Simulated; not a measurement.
# Be6Sn4Ge2, r2SCAN with spin-orbit coupling: a self-consistent calculation at fixed positions

Program: an electronic-structure code (development build), plane waves with its own PAW datasets. The cell is a known structure type with other elements put in, at an estimated volume. It was generated, and needn't be a real material.

## Input

Lengths are in Å, energies in eV and positions fractional. Keys for the starting density, mixing and convergence are left out.

```yaml
crystal:
  lattice:
    - [6.389874, 0.0, 0.0]
    - [3.194937, -5.582136, 0.0]
    - [0.0, 0.0, -5.052219]
  atoms:
    - { symbol: Be, position: [0.421, 0.726, 0.0] }
    - { symbol: Be, position: [0.579, 0.274, 0.5] }
    - { symbol: Be, position: [0.853, 0.726, 0.5] }
    - { symbol: Be, position: [0.147, 0.274, 0.0] }
    - { symbol: Sn, position: [0.503, 0.66, 0.445] }
    - { symbol: Sn, position: [0.497, 0.34, 0.945] }
    - { symbol: Sn, position: [0.837, 0.66, 0.945] }
    - { symbol: Sn, position: [0.163, 0.34, 0.445] }
    - { symbol: Ge, position: [0.14, 0.0, 0.875] }
    - { symbol: Ge, position: [0.86, 0.0, 0.375] }
    - { symbol: Be, position: [0.14, 0.0, 0.5] }
    - { symbol: Be, position: [0.86, 0.0, 0.0] }
kpoints:
  mp_grid: { grid: [3, 3, 4], shift: [0.0, 0.5, 0.5] }
magnetization:
  noncollinear: true
  spin_orbit: true
scf:
  occupations: { method: fermi_dirac }
hamiltonian:
  pseudopotentials: { kind: paw_fr }
  xc: r2scan
basis:
  ecutwfc: 500
```

## Result

- Free energy: -33259.9566 eV per cell, -2771.6631 eV per atom (its zero depends on the PAW datasets)
- Energy extrapolated to zero smearing: -33259.8970 eV per cell
- Valence electrons: 96
- k-points at the start of the run: 8
- Spin: spinor wavefunctions, with every site's spin moment under 0.01 μB

Electrons near each atom are the smooth valence density's integral over a sphere (radii in Å: Be 1.31, Sn 1.40, Ge 1.40). The spheres may overlap, only waves up to 11 Å⁻¹ are summed, and the values aren't ionic charges.

| Atom | Electrons |
|---|---|
| Be 1 | 2.55 |
| Be 2 | 2.55 |
| Be 3 | 2.55 |
| Be 4 | 2.55 |
| Sn 5 | 12.53 |
| Sn 6 | 12.53 |
| Sn 7 | 12.53 |
| Sn 8 | 12.53 |
| Ge 9 | 13.90 |
| Ge 10 | 13.90 |
| Be 11 | 3.02 |
| Be 12 | 3.02 |

Long-wave Fourier components of the smooth valence density, as its integral over the cell times exp(-iG·r), in electrons:

| h k l | d, Å | Re | Im |
|---|---|---|---|
| 0 1 0 | 5.582 | 1.91 | 0.00 |
| 1 0 0 | 5.546 | 5.69 | 0.00 |
| 1 1 0 | 5.546 | 5.69 | 0.00 |
| 1 0 1 | 3.735 | 6.40 | 2.29 |
| 1 0 -1 | 3.735 | -6.40 | 2.29 |
| 1 1 1 | 3.735 | 6.40 | 2.29 |
| 1 1 -1 | 3.735 | -6.40 | 2.29 |
| 1 2 0 | 3.216 | 31.5 | 0.00 |
| 1 -1 0 | 3.216 | 31.5 | 0.00 |
| 2 1 0 | 3.195 | -23.9 | 0.00 |
| 0 2 0 | 2.791 | 5.00 | 0.00 |
| 2 0 0 | 2.773 | 4.83 | 0.00 |
| 2 2 0 | 2.773 | 4.83 | 0.00 |
| 1 2 1 | 2.713 | 18.8 | -31.9 |

This state isn't known to be the ground state.
